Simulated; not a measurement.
# Cu6S4KRb, r2SCAN: a self-consistent calculation at fixed positions

Program: an electronic-structure code (development build), plane waves with its own PAW datasets. The cell is a crystal's, with a point defect. It was generated, and needn't be a real material.

## Input

Lengths are in Å, energies in eV and positions fractional. Keys for the starting density, mixing and convergence are left out.

```yaml
crystal:
  lattice:
    - [0.015029, 3.962025, -0.024237]
    - [7.633608, -1.952879, -0.120795]
    - [3.510042, 0.058514, -7.841537]
  atoms:
    - { symbol: Cu, position: [0.073562, 0.123178, 0.59818] }
    - { symbol: Cu, position: [0.952069, 0.87405, 0.404398] }
    - { symbol: S, position: [0.174418, 0.392197, 0.315893] }
    - { symbol: S, position: [0.838065, 0.615434, 0.686494] }
    - { symbol: Cu, position: [0.686014, 0.377291, 0.576415] }
    - { symbol: Cu, position: [0.325002, 0.630093, 0.428976] }
    - { symbol: K, position: [0.114564, 0.272269, 0.956089] }
    - { symbol: Rb, position: [0.866802, 0.729774, 0.053749] }
    - { symbol: Cu, position: [0.598325, 0.195072, 0.352677] }
    - { symbol: Cu, position: [0.375588, 0.805327, 0.639227] }
    - { symbol: S, position: [0.501973, 0.036822, 0.758349] }
    - { symbol: S, position: [0.462786, 0.953944, 0.248325] }
kpoints:
  mp_grid: { grid: [5, 3, 3], shift: [0.5, 0.0, 0.5] }
magnetization:
  spin_polarized: false
scf:
  occupations: { method: fermi_dirac }
  lower_state_search: "off"
hamiltonian:
  pseudopotentials: { kind: paw }
  xc: r2scan
basis:
  ecutwfc: 500
```

## Result

- Free energy: -48237.3819 eV per cell, -4019.7818 eV per atom (its zero depends on the PAW datasets)
- Energy extrapolated to zero smearing: -48237.3813 eV per cell
- Valence electrons: 156
- k-points at the start of the run: 23
- Spin: not polarised

Electrons near each atom are the smooth valence density's integral over a sphere (radii in Å: Cu 1.40, S 1.32, K 1.40, Rb 1.40). The spheres may overlap, only waves up to 11 Å⁻¹ are summed, and the values aren't ionic charges.

| Atom | Electrons |
|---|---|
| Cu 1 | 18.60 |
| Cu 2 | 18.71 |
| S 3 | 5.37 |
| S 4 | 5.42 |
| Cu 5 | 18.42 |
| Cu 6 | 18.55 |
| K 7 | 7.83 |
| Rb 8 | 7.50 |
| Cu 9 | 18.48 |
| Cu 10 | 18.62 |
| S 11 | 5.44 |
| S 12 | 5.49 |

Long-wave Fourier components of the smooth valence density, as its integral over the cell times exp(-iG·r), in electrons:

| h k l | d, Å | Re | Im |
|---|---|---|---|
| 0 0 1 | 7.779 | -73.7 | -0.15 |
| 0 1 0 | 6.920 | 12.6 | 1.03 |
| 0 1 1 | 6.797 | -3.85 | -2.41 |
| 0 1 -1 | 4.337 | -4.70 | -1.91 |
| 0 1 2 | 4.247 | -12.7 | 2.25 |
| 0 0 2 | 3.889 | 19.7 | -1.02 |
| 0 2 1 | 3.820 | 2.25 | 1.31 |
| 1 0 0 | 3.811 | -3.81 | -4.88 |
| 1 -1 0 | 3.807 | -8.52 | -4.46 |
| 1 0 1 | 3.610 | 14.4 | 5.06 |
| 1 -1 -1 | 3.571 | 10.1 | 4.22 |
| 0 2 0 | 3.460 | -27.5 | 0.67 |
| 0 2 2 | 3.399 | -0.53 | -0.09 |
| 1 -1 1 | 3.285 | 6.00 | 3.54 |

This state isn't known to be the ground state.
